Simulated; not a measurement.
# N4Bi4Ca2, r2SCAN: a self-consistent calculation at fixed positions

Program: an electronic-structure code (development build), plane waves with its own PAW datasets. The cell is a known structure type with other elements put in, at an estimated volume. It was generated, and needn't be a real material.

## Input

Lengths are in Å, energies in eV and positions fractional. Keys for the starting density, mixing and convergence are left out.

```yaml
crystal:
  lattice:
    - [-3.400909, 3.400909, 4.207]
    - [3.400909, -3.400909, 4.207]
    - [3.400909, 3.400909, -4.207]
  atoms:
    - { symbol: "N", position: [0.3312, 0.8312, 0.1624] }
    - { symbol: "N", position: [0.8312, 0.6688, 0.5] }
    - { symbol: "N", position: [0.6688, 0.1688, 0.8376] }
    - { symbol: "N", position: [0.1688, 0.3312, 0.5] }
    - { symbol: Bi, position: [0.8794, 0.3794, 0.2588] }
    - { symbol: Bi, position: [0.3794, 0.1206, 0.5] }
    - { symbol: Bi, position: [0.1206, 0.6206, 0.7412] }
    - { symbol: Bi, position: [0.6206, 0.8794, 0.5] }
    - { symbol: Ca, position: [0.25, 0.25, 0.0] }
    - { symbol: Ca, position: [0.75, 0.75, 0.0] }
kpoints:
  mp_grid: { grid: [4, 4, 4], shift: [0.0, 0.0, 0.0] }
magnetization:
  spin_polarized: false
scf:
  occupations: { method: fermi_dirac, width: 0.0606 }
  lower_state_search: "off"
hamiltonian:
  pseudopotentials: { kind: paw }
  xc: r2scan
basis:
  ecutwfc: 500
```

## Result

- Free energy: -54801.9225 eV per cell, -5480.1922 eV per atom (its zero depends on the PAW datasets)
- Energy extrapolated to zero smearing: -54801.8959 eV per cell
- Valence electrons: 100
- k-points at the start of the run: 13
- Spin: not polarised

Electrons near each atom are the smooth valence density's integral over a sphere (radii in Å: N 1.02, Bi 1.40, Ca 1.40). The spheres may overlap, only waves up to 11 Å⁻¹ are summed, and the values aren't ionic charges.

| Atom | Electrons |
|---|---|
| N 1 | 5.14 |
| N 2 | 5.14 |
| N 3 | 5.14 |
| N 4 | 5.14 |
| Bi 5 | 13.77 |
| Bi 6 | 13.77 |
| Bi 7 | 13.77 |
| Bi 8 | 13.77 |
| Ca 9 | 8.36 |
| Ca 10 | 8.36 |

Long-wave Fourier components of the smooth valence density, as its integral over the cell times exp(-iG·r), in electrons:

| h k l | d, Å | Re | Im |
|---|---|---|---|
| 1 -1 0 | 4.810 | -13.3 | 0.00 |
| 0 0 1 | 4.810 | -13.3 | 0.00 |
| 1 1 -1 | 4.207 | 44.3 | 0.00 |
| 1 -1 1 | 3.401 | 6.02 | 0.00 |
| 1 -1 -1 | 3.401 | 6.02 | 0.00 |
| 0 2 -1 | 3.167 | -32.5 | 0.00 |
| 1 1 0 | 3.167 | -32.5 | 0.00 |
| 1 1 -2 | 3.167 | -32.5 | 0.00 |
| 2 0 -1 | 3.167 | -32.5 | 0.00 |
| 0 1 1 | 2.861 | -10.7 | 0.00 |
| 0 1 -2 | 2.861 | 10.7 | 0.00 |
| 1 0 1 | 2.861 | 10.7 | 0.00 |
| 1 0 -2 | 2.861 | -10.7 | 0.00 |
| 1 -2 0 | 2.861 | 10.7 | 0.00 |

This state isn't known to be the ground state.
